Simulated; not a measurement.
# F6VHf, LDA +U with spin-orbit coupling: a self-consistent calculation at fixed positions

Program: an electronic-structure code (development build), plane waves with its own PAW datasets. The cell matches entry 1532184 of the Crystallography Open Database, at 1.008 times its volume per atom.

## Input

Lengths are in Å, energies in eV and positions fractional. Keys for the starting density, mixing and convergence are left out.

```yaml
crystal:
  lattice:
    - [0.0, 4.032315, 4.032315]
    - [4.032315, 0.0, 4.032315]
    - [4.032315, 4.032315, 0.0]
  atoms:
    - { symbol: F, position: [0.24491, 0.24491, 0.75509] }
    - { symbol: F, position: [0.75509, 0.75509, 0.24491] }
    - { symbol: F, position: [0.75509, 0.24491, 0.24491] }
    - { symbol: F, position: [0.24491, 0.75509, 0.75509] }
    - { symbol: F, position: [0.24491, 0.75509, 0.24491] }
    - { symbol: F, position: [0.75509, 0.24491, 0.75509] }
    - { symbol: V, position: [0.5, 0.5, 0.5], spin: 2, spin_axis: [0.70711, 0.70711, 0.0] }
    - { symbol: Hf, position: [0.0, 0.0, 0.0] }
kpoints:
  mp_grid: { grid: [4, 4, 4], shift: [0.0, 0.0, 0.0] }
magnetization:
  noncollinear: true
  spin_orbit: true
scf:
  occupations: { method: methfessel_paxton, width: 0.0486 }
hamiltonian:
  pseudopotentials: { kind: paw_fr }
  xc: lda
  hubbard:
    projectors: all-electron-ortho-atomic
    sites: [{ species: V, l: d, u_eff: 3.73 }]
basis:
  ecutwfc: 420
```

## Result

- Free energy: -23125.6426 eV per cell, -2890.7053 eV per atom (its zero depends on the PAW datasets)
- Energy extrapolated to zero smearing: -23125.6426 eV per cell
- Valence electrons: 81
- k-points at the start of the run: 18
- Spin: spinor wavefunctions
- Total spin moment of the cell: about (2.1, 2.1, 0.0) μB

Electrons near each atom are the smooth valence density's integral over a sphere (radii in Å: F 0.96, V 1.40, Hf 1.40). The spheres may overlap, only waves up to 11 Å⁻¹ are summed, and the values aren't ionic charges. The spin moments are the program's own, under a smooth weight round each atom that overlaps its neighbours', so an atom can show some of a neighbour's spin and they needn't add up to the total.

| Atom | Electrons | Spin moment (x, y, z), μB |
|---|---|---|
| F 1 | 6.75 | 0.08, 0.08, 0.00 |
| F 2 | 6.75 | 0.08, 0.08, 0.00 |
| F 3 | 6.75 | 0.08, 0.08, 0.00 |
| F 4 | 6.75 | 0.08, 0.08, 0.00 |
| F 5 | 6.75 | 0.08, 0.08, 0.00 |
| F 6 | 6.75 | 0.08, 0.08, 0.00 |
| V 7 | 12.30 | 1.71, 1.71, 0.00 |
| Hf 8 | 24.74 | 0.01, 0.01, 0.00 |

Eigenvalues of the Hubbard occupation matrices (spin and orbital together):

- V 7 3d: 0.03 0.03 0.03 0.09 0.09 0.11 0.11 0.99 0.99 0.99

Long-wave Fourier components of the smooth valence density, as its integral over the cell times exp(-iG·r), in electrons:

| h k l | d, Å | Re | Im |
|---|---|---|---|
| 0 0 1 | 4.656 | 12.0 | 0.00 |
| 0 1 0 | 4.656 | 12.0 | 0.00 |
| 1 0 0 | 4.656 | 12.0 | 0.00 |
| 1 1 1 | 4.656 | 12.0 | 0.00 |
| 0 1 1 | 4.032 | 42.2 | 0.00 |
| 1 0 1 | 4.032 | 42.2 | 0.00 |
| 1 1 0 | 4.032 | 42.2 | 0.00 |
| 0 1 -1 | 2.851 | 14.2 | 0.00 |
| 1 0 -1 | 2.851 | 14.2 | 0.00 |
| 1 1 2 | 2.851 | 14.2 | 0.00 |
| 1 2 1 | 2.851 | 14.2 | 0.00 |
| 1 -1 0 | 2.851 | 14.2 | 0.00 |
| 2 1 1 | 2.851 | 14.2 | 0.00 |
| 0 1 2 | 2.432 | 7.44 | 0.00 |

This state isn't known to be the ground state.
